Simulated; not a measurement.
# Zr2Mo4, a composed functional: a self-consistent calculation at fixed positions

Program: an electronic-structure code (development build), plane waves with its own PAW datasets. The cell matches entry 4031682 of the Crystallography Open Database, at 1.032 times its volume per atom.

## Input

Lengths are in Å, energies in eV and positions fractional. Keys for the starting density, mixing and convergence are left out.

```yaml
crystal:
  lattice:
    - [0.0, 3.813509, 3.813509]
    - [3.813509, 0.0, 3.813509]
    - [3.813509, 3.813509, 0.0]
  atoms:
    - { symbol: Zr, position: [0.0, 0.0, 0.0] }
    - { symbol: Zr, position: [0.25, 0.25, 0.25] }
    - { symbol: Mo, position: [0.625, 0.625, 0.625] }
    - { symbol: Mo, position: [0.125, 0.625, 0.625] }
    - { symbol: Mo, position: [0.625, 0.625, 0.125] }
    - { symbol: Mo, position: [0.625, 0.125, 0.625] }
kpoints:
  mp_grid: { grid: [4, 4, 4], shift: [0.0, 0.0, 0.0] }
magnetization:
  spin_polarized: false
scf:
  occupations: { method: fermi_dirac }
  lower_state_search: "off"
hamiltonian:
  pseudopotentials: { kind: paw }
  xc:
    exchange: { pbe: { weight: 1.0, kappa: 1.274, mu: 0.2415 } }
    correlation: lda
basis:
  ecutwfc: 420
```

## Result

- Free energy: -28590.0916 eV per cell, -4765.0153 eV per atom (its zero depends on the PAW datasets)
- Energy extrapolated to zero smearing: -28590.0462 eV per cell
- Valence electrons: 80
- k-points at the start of the run: 8
- Spin: not polarised

Electrons near each atom are the smooth valence density's integral over a sphere (radii in Å: Zr 1.40, Mo 1.40). The spheres may overlap, only waves up to 11 Å⁻¹ are summed, and the values aren't ionic charges.

| Atom | Electrons |
|---|---|
| Zr 1 | 10.00 |
| Zr 2 | 10.00 |
| Mo 3 | 12.86 |
| Mo 4 | 12.86 |
| Mo 5 | 12.86 |
| Mo 6 | 12.86 |

Long-wave Fourier components of the smooth valence density, as its integral over the cell times exp(-iG·r), in electrons:

| h k l | d, Å | Re | Im |
|---|---|---|---|
| 1 1 1 | 4.404 | -6.42 | -6.42 |
| 0 0 1 | 4.404 | -6.42 | 6.42 |
| 0 1 0 | 4.404 | -6.42 | 6.42 |
| 1 0 0 | 4.404 | -6.42 | 6.42 |
| 0 1 -1 | 2.697 | 10.3 | 0.00 |
| 1 0 -1 | 2.697 | 10.3 | 0.00 |
| 1 1 2 | 2.697 | 10.3 | 0.00 |
| 1 2 1 | 2.697 | 10.3 | 0.00 |
| 1 -1 0 | 2.697 | 10.3 | 0.00 |
| 2 1 1 | 2.697 | 10.3 | 0.00 |
| 0 1 2 | 2.300 | 11.8 | 11.8 |
| 0 2 1 | 2.300 | 11.8 | 11.8 |
| 1 0 2 | 2.300 | 11.8 | 11.8 |
| 1 2 2 | 2.300 | 11.8 | -11.8 |

This state isn't known to be the ground state.
